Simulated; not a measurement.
# O2SmYb, a composed functional: a self-consistent calculation at fixed positions

Program: an electronic-structure code (development build), plane waves with its own PAW datasets. The cell is a known structure type with other elements put in, at an estimated volume. It was generated, and needn't be a real material.

## Input

Lengths are in Å, energies in eV and positions fractional. Keys for the starting density, mixing and convergence are left out.

```yaml
crystal:
  lattice:
    - [3.187626, 0.0, 0.0]
    - [-1.593813, 2.760567, 0.0]
    - [-1.593813, 0.920189, 5.974876]
  atoms:
    - { symbol: O, position: [0.223, 0.777, 0.669] }
    - { symbol: O, position: [0.777, 0.223, 0.331] }
    - { symbol: Sm, position: [0.5, 0.5, 0.5], spin: 5.0 }
    - { symbol: Yb, position: [0.0, 0.0, 0.0], spin: -1.0 }
kpoints:
  mp_grid: { grid: [7, 7, 3], shift: [0, 0, 0] }
magnetization:
  spin_polarized: true
scf:
  occupations: { method: fermi_dirac, width: 0.0227 }
hamiltonian:
  pseudopotentials: { kind: paw }
  xc:
    exchange: pbe
    correlation: pbe
    exx: { coeff: 0.231, omega: 0.184 }
basis:
  ecutwfc: 420
```

## Result

- Free energy: -23176.9839 eV per cell, -5794.2460 eV per atom (its zero depends on the PAW datasets)
- Energy extrapolated to zero smearing: -23176.9836 eV per cell
- Valence electrons: 52
- k-points at the start of the run: 44
- Spin: collinear
- Total spin moment of the cell: about 5.5 μB

Electrons near each atom are the smooth valence density's integral over a sphere (radii in Å: O 0.95, Sm 1.40, Yb 1.40). The spheres may overlap, only waves up to 11 Å⁻¹ are summed, and the values aren't ionic charges. The spin moments are the program's own, from other spheres that don't overlap.

| Atom | Electrons | Spin moment, μB |
|---|---|---|
| O 1 | 5.89 | -0.02 |
| O 2 | 5.89 | -0.02 |
| Sm 3 | 14.66 | 4.77 |
| Yb 4 | 22.29 | 0.14 |

Long-wave Fourier components of the smooth valence density, as its integral over the cell times exp(-iG·r), in electrons:

| h k l | d, Å | Re | Im |
|---|---|---|---|
| 0 0 1 | 5.975 | 2.60 | 0.00 |
| 0 0 2 | 2.987 | 20.6 | 0.00 |
| 0 1 0 | 2.728 | 9.10 | 0.00 |
| 1 0 0 | 2.728 | 9.10 | 0.00 |
| 1 -1 -1 | 2.728 | 9.10 | 0.00 |
| 0 1 1 | 2.638 | 15.0 | 0.00 |
| 1 0 -1 | 2.638 | 15.0 | 0.00 |
| 1 -1 0 | 2.638 | 15.0 | 0.00 |
| 1 0 1 | 2.350 | 26.4 | 0.00 |
| 1 -1 -2 | 2.350 | 26.4 | 0.00 |
| 0 1 -1 | 2.350 | 26.4 | 0.00 |
| 0 1 2 | 2.187 | 12.4 | 0.00 |
| 1 0 -2 | 2.187 | 12.4 | 0.00 |
| 1 -1 1 | 2.187 | 12.4 | 0.00 |

This state isn't known to be the ground state. An open f shell has many self-consistent states, and a run often ends in a higher one.
